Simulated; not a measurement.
# Ni4P8Ir, PBE: a self-consistent calculation at fixed positions

Program: an electronic-structure code (development build), plane waves with its own PAW datasets. The cell is a crystal's, with a point defect. It was generated, and needn't be a real material.

## Input

Lengths are in Å, energies in eV and positions fractional. Keys for the starting density, mixing and convergence are left out.

```yaml
crystal:
  lattice:
    - [5.000884, -0.080773, -0.083533]
    - [-0.139868, 5.775755, 2.995917]
    - [-0.093735, 0.023816, 5.94296]
  atoms:
    - { symbol: Ni, position: [0.997483, 0.958562, 0.96663] }
    - { symbol: Ni, position: [0.959692, 0.018487, 0.532062] }
    - { symbol: Ni, position: [0.532198, 0.497768, 0.008656] }
    - { symbol: Ni, position: [0.515776, 0.549123, 0.428056] }
    - { symbol: P, position: [0.179243, 0.370697, 0.323982] }
    - { symbol: P, position: [0.165367, 0.38439, 0.791512] }
    - { symbol: P, position: [0.855879, 0.650757, 0.197301] }
    - { symbol: P, position: [0.829726, 0.622931, 0.720722] }
    - { symbol: P, position: [0.73733, 0.150567, 0.142521] }
    - { symbol: P, position: [0.700006, 0.096147, 0.666499] }
    - { symbol: P, position: [0.375263, 0.855896, 0.373836] }
    - { symbol: P, position: [0.336692, 0.864245, 0.789872] }
    - { symbol: Ir, position: [0.603516, 0.924253, 0.039823] }
kpoints:
  mp_grid: { grid: [4, 3, 4], shift: [0.5, 0.0, 0.5] }
magnetization:
  spin_polarized: false
scf:
  occupations: { method: fermi_dirac }
  lower_state_search: "off"
hamiltonian:
  pseudopotentials: { kind: paw }
  xc: pbe
basis:
  ecutwfc: 420
```

## Result

- Free energy: -41330.6591 eV per cell, -3179.2815 eV per atom (its zero depends on the PAW datasets)
- Energy extrapolated to zero smearing: -41330.5589 eV per cell
- Valence electrons: 129
- k-points at the start of the run: 24
- Spin: not polarised

Electrons near each atom are the smooth valence density's integral over a sphere (radii in Å: Ni 1.38, P 1.39, Ir 1.40). The spheres may overlap, only waves up to 11 Å⁻¹ are summed, and the values aren't ionic charges.

| Atom | Electrons |
|---|---|
| Ni 1 | 19.33 |
| Ni 2 | 18.78 |
| Ni 3 | 18.20 |
| Ni 4 | 18.49 |
| P 5 | 4.63 |
| P 6 | 4.49 |
| P 7 | 6.07 |
| P 8 | 4.79 |
| P 9 | 5.78 |
| P 10 | 6.93 |
| P 11 | 5.19 |
| P 12 | 5.39 |
| Ir 13 | 18.22 |

Long-wave Fourier components of the smooth valence density, as its integral over the cell times exp(-iG·r), in electrons:

| h k l | d, Å | Re | Im |
|---|---|---|---|
| 0 1 0 | 5.761 | 12.8 | 14.8 |
| 0 1 1 | 5.296 | 10.9 | 18.2 |
| 0 0 1 | 5.264 | 13.9 | -3.23 |
| 1 0 0 | 4.997 | -9.67 | 18.5 |
| 1 -1 0 | 3.836 | 46.0 | 15.4 |
| 1 1 0 | 3.716 | 39.6 | -0.36 |
| 1 -1 -1 | 3.716 | -5.92 | -4.34 |
| 1 0 -1 | 3.650 | -10.7 | -8.05 |
| 1 0 1 | 3.599 | -6.25 | 21.6 |
| 1 1 1 | 3.558 | -11.3 | 8.86 |
| 0 2 1 | 3.236 | 5.12 | 24.7 |
| 0 1 -1 | 3.215 | 4.07 | -5.09 |
| 0 1 2 | 2.970 | 7.91 | -6.83 |
| 0 2 0 | 2.881 | 53.4 | 4.13 |

This state isn't known to be the ground state.
